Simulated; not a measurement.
# Y2Ga2, PBE: a self-consistent calculation at fixed positions

Program: an electronic-structure code (development build), plane waves with its own PAW datasets. The cell is a crystal's, with a point defect. It was generated, and needn't be a real material.

## Input

Lengths are in Å, energies in eV and positions fractional. Keys for the starting density, mixing and convergence are left out.

```yaml
crystal:
  lattice:
    - [3.594766, -0.035431, -3.50364]
    - [0.032258, 3.599968, 0.067688]
    - [3.578229, 0.099946, 3.487103]
  atoms:
    - { symbol: "Y", position: [0.962909, 0.031523, 0.889939] }
    - { symbol: Ga, position: [0.447459, 0.950369, 0.527515] }
    - { symbol: Ga, position: [0.953652, 0.464604, 0.459063] }
    - { symbol: "Y", position: [0.505479, 0.514932, 0.007624] }
kpoints:
  mp_grid: { grid: [4, 5, 4], shift: [0.0, 0.0, 0.5] }
magnetization:
  spin_polarized: false
scf:
  occupations: { method: fermi_dirac, width: 0.0212 }
  lower_state_search: "off"
hamiltonian:
  pseudopotentials: { kind: paw }
  xc: pbe
basis:
  ecutwfc: 420
```

## Result

- Free energy: -15263.5004 eV per cell, -3815.8751 eV per atom (its zero depends on the PAW datasets)
- Energy extrapolated to zero smearing: -15263.4978 eV per cell
- Valence electrons: 48
- k-points at the start of the run: 40
- Spin: not polarised

Electrons near each atom are the smooth valence density's integral over a sphere (radii in Å: Y 1.40, Ga 1.40). The spheres may overlap, only waves up to 11 Å⁻¹ are summed, and the values aren't ionic charges.

| Atom | Electrons |
|---|---|
| Y 1 | 9.12 |
| Ga 2 | 11.99 |
| Ga 3 | 12.01 |
| Y 4 | 9.04 |

Long-wave Fourier components of the smooth valence density, as its integral over the cell times exp(-iG·r), in electrons:

| h k l | d, Å | Re | Im |
|---|---|---|---|
| 1 0 0 | 5.018 | -0.06 | 1.75 |
| 0 0 1 | 4.992 | -7.56 | 3.89 |
| 0 1 0 | 3.598 | -0.32 | 0.22 |
| 1 0 1 | 3.586 | -1.16 | 1.98 |
| 1 0 -1 | 3.493 | -1.85 | 1.60 |
| 0 1 1 | 2.975 | -1.50 | 6.11 |
| 1 -1 0 | 2.944 | -8.34 | 1.65 |
| 1 1 0 | 2.904 | -5.01 | -10.3 |
| 0 1 -1 | 2.865 | -0.83 | -7.99 |
| 1 1 1 | 2.563 | 20.7 | 11.6 |
| 1 -1 -1 | 2.555 | 24.5 | -0.65 |
| 1 -1 1 | 2.517 | 21.7 | 5.06 |
| 2 0 0 | 2.509 | 21.2 | 11.1 |
| 0 0 2 | 2.496 | 19.4 | 4.87 |

This state isn't known to be the ground state.
